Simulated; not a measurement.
# Mn2V2O7, a composed functional: a self-consistent calculation at fixed positions

Program: an electronic-structure code (development build), plane waves with its own PAW datasets. The cell matches entry 9009314 of the Crystallography Open Database, at 0.987 times its volume per atom.

## Input

Lengths are in Å, energies in eV and positions fractional. Keys for the starting density, mixing and convergence are left out.

```yaml
crystal:
  lattice:
    - [3.34495584, 4.34062657, 0.0]
    - [3.34495584, -4.34062657, 0.0]
    - [1.16266463, 0.0, -4.80586368]
  atoms:
    - { symbol: Mn, position: [0.311, 0.689, 0.5] }
    - { symbol: Mn, position: [0.689, 0.311, 0.5] }
    - { symbol: V, position: [0.239, 0.239, 0.097] }
    - { symbol: V, position: [0.761, 0.761, 0.903] }
    - { symbol: O, position: [0.0, 0.0, 0.0] }
    - { symbol: O, position: [0.41, 0.41, 0.781] }
    - { symbol: O, position: [0.59, 0.59, 0.219] }
    - { symbol: O, position: [0.392, 0.07, 0.286] }
    - { symbol: O, position: [0.93, 0.608, 0.714] }
    - { symbol: O, position: [0.608, 0.93, 0.714] }
    - { symbol: O, position: [0.07, 0.392, 0.286] }
kpoints:
  mp_grid: { grid: [4, 4, 4], shift: [0.0, 0.0, 0.0] }
magnetization:
  spin_polarized: false
scf:
  occupations: { method: tetrahedron }
  lower_state_search: "off"
hamiltonian:
  pseudopotentials: { kind: paw }
  xc: { exchange: { rpbe: 0.71, b88: 0.29 }, correlation: pbe }
basis:
  ecutwfc: 420
```

## Result

- Free energy: -17625.6412 eV per cell, -1602.3310 eV per atom (its zero depends on the PAW datasets)
- Valence electrons: 98
- k-points at the start of the run: 24
- Spin: not polarised

Electrons near each atom are the smooth valence density's integral over a sphere (radii in Å: Mn 1.40, V 1.40, O 0.95). The spheres may overlap, only waves up to 11 Å⁻¹ are summed, and the values aren't ionic charges.

| Atom | Electrons |
|---|---|
| Mn 1 | 14.20 |
| Mn 2 | 14.20 |
| V 3 | 14.88 |
| V 4 | 14.88 |
| O 5 | 5.77 |
| O 6 | 5.75 |
| O 7 | 5.75 |
| O 8 | 5.73 |
| O 9 | 5.73 |
| O 10 | 5.73 |
| O 11 | 5.73 |

Long-wave Fourier components of the smooth valence density, as its integral over the cell times exp(-iG·r), in electrons:

| h k l | d, Å | Re | Im |
|---|---|---|---|
| 0 1 0 | 5.204 | -10.5 | 0.00 |
| 1 0 0 | 5.204 | -10.5 | 0.00 |
| 0 0 1 | 4.806 | -5.43 | 0.00 |
| 1 -1 0 | 4.341 | 9.05 | 0.00 |
| 0 1 1 | 3.917 | -2.98 | 0.00 |
| 1 0 1 | 3.917 | -2.98 | 0.00 |
| 1 1 0 | 3.251 | -5.11 | 0.00 |
| 0 1 -1 | 3.240 | 26.4 | 0.00 |
| 1 0 -1 | 3.240 | 26.4 | 0.00 |
| 1 -1 1 | 3.221 | 37.7 | 0.00 |
| 1 -1 -1 | 3.221 | 37.7 | 0.00 |
| 1 1 1 | 3.046 | -38.5 | 0.00 |
| 1 -2 0 | 2.644 | 13.7 | 0.00 |
| 2 -1 0 | 2.644 | 13.7 | 0.00 |

This state isn't known to be the ground state.
